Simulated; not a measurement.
# I2Na2F4H8, r2SCAN: a self-consistent calculation at fixed positions

Program: an electronic-structure code (development build), plane waves with its own PAW datasets. The cell is a known structure type with other elements put in, at an estimated volume. It was generated, and needn't be a real material.

## Input

Lengths are in Å, energies in eV and positions fractional. Keys for the starting density, mixing and convergence are left out.

```yaml
crystal:
  lattice:
    - [6.153942, 0.0, 0.0]
    - [-3.063509, 6.663616, 0.0]
    - [-1.072761, -3.194324, 6.534506]
  atoms:
    - { symbol: I, position: [0.13488, 0.877, 0.22314] }
    - { symbol: I, position: [0.86512, 0.123, 0.77686] }
    - { symbol: Na, position: [0.81825, 0.64198, 0.48136] }
    - { symbol: Na, position: [0.18175, 0.35802, 0.51864] }
    - { symbol: F, position: [0.38251, 0.51221, 0.2879] }
    - { symbol: F, position: [0.61749, 0.48779, 0.7121] }
    - { symbol: F, position: [0.21524, 0.7204, 0.71123] }
    - { symbol: F, position: [0.78476, 0.2796, 0.28877] }
    - { symbol: H, position: [0.382028, 0.848174, 0.733314] }
    - { symbol: H, position: [0.617972, 0.151826, 0.266686] }
    - { symbol: H, position: [0.210063, 0.74433, 0.852573] }
    - { symbol: H, position: [0.789937, 0.25567, 0.147427] }
    - { symbol: H, position: [0.274529, 0.378016, 0.152909] }
    - { symbol: H, position: [0.725471, 0.621984, 0.847091] }
    - { symbol: H, position: [0.34703, 0.632456, 0.283509] }
    - { symbol: H, position: [0.65297, 0.367544, 0.716491] }
kpoints:
  mp_grid: { grid: [4, 3, 3], shift: [0.5, 0.5, 0.0] }
magnetization:
  spin_polarized: false
scf:
  occupations: { method: fermi_dirac, width: 0.0759 }
  lower_state_search: "off"
hamiltonian:
  pseudopotentials: { kind: paw }
  xc: r2scan
basis:
  ecutwfc: 500
```

## Result

- Free energy: -21388.0891 eV per cell, -1336.7556 eV per atom (its zero depends on the PAW datasets)
- Energy extrapolated to zero smearing: -21388.0516 eV per cell
- Valence electrons: 88
- k-points at the start of the run: 18
- Spin: not polarised

Electrons near each atom are the smooth valence density's integral over a sphere (radii in Å: I 1.40, Na 1.40, F 0.96, H 0.66). The spheres may overlap, only waves up to 11 Å⁻¹ are summed, and the values aren't ionic charges.

| Atom | Electrons |
|---|---|
| I 1 | 15.06 |
| I 2 | 15.06 |
| Na 3 | 8.24 |
| Na 4 | 8.24 |
| F 5 | 6.91 |
| F 6 | 6.91 |
| F 7 | 6.92 |
| F 8 | 6.92 |
| H 9 | 0.90 |
| H 10 | 0.90 |
| H 11 | 0.90 |
| H 12 | 0.90 |
| H 13 | 0.90 |
| H 14 | 0.90 |
| H 15 | 0.90 |
| H 16 | 0.90 |

Long-wave Fourier components of the smooth valence density, as its integral over the cell times exp(-iG·r), in electrons:

| h k l | d, Å | Re | Im |
|---|---|---|---|
| 0 0 1 | 6.535 | -15.9 | 0.00 |
| 0 1 0 | 5.987 | -5.57 | 0.00 |
| 0 1 -1 | 5.886 | 8.51 | 0.00 |
| 1 -1 0 | 5.574 | -0.48 | 0.00 |
| 1 0 0 | 5.272 | 16.7 | 0.00 |
| 1 0 -1 | 4.996 | 14.0 | 0.00 |
| 1 -1 1 | 4.364 | -22.2 | 0.00 |
| 1 -1 -1 | 4.127 | 10.2 | 0.00 |
| 0 1 1 | 3.682 | 20.2 | 0.00 |
| 0 1 -2 | 3.611 | -17.6 | 0.00 |
| 1 1 -1 | 3.599 | 10.7 | 0.00 |
| 1 0 1 | 3.564 | -14.0 | 0.00 |
| 1 -2 1 | 3.491 | -25.6 | 0.00 |
| 1 -2 0 | 3.446 | -36.2 | 0.00 |

This state isn't known to be the ground state.
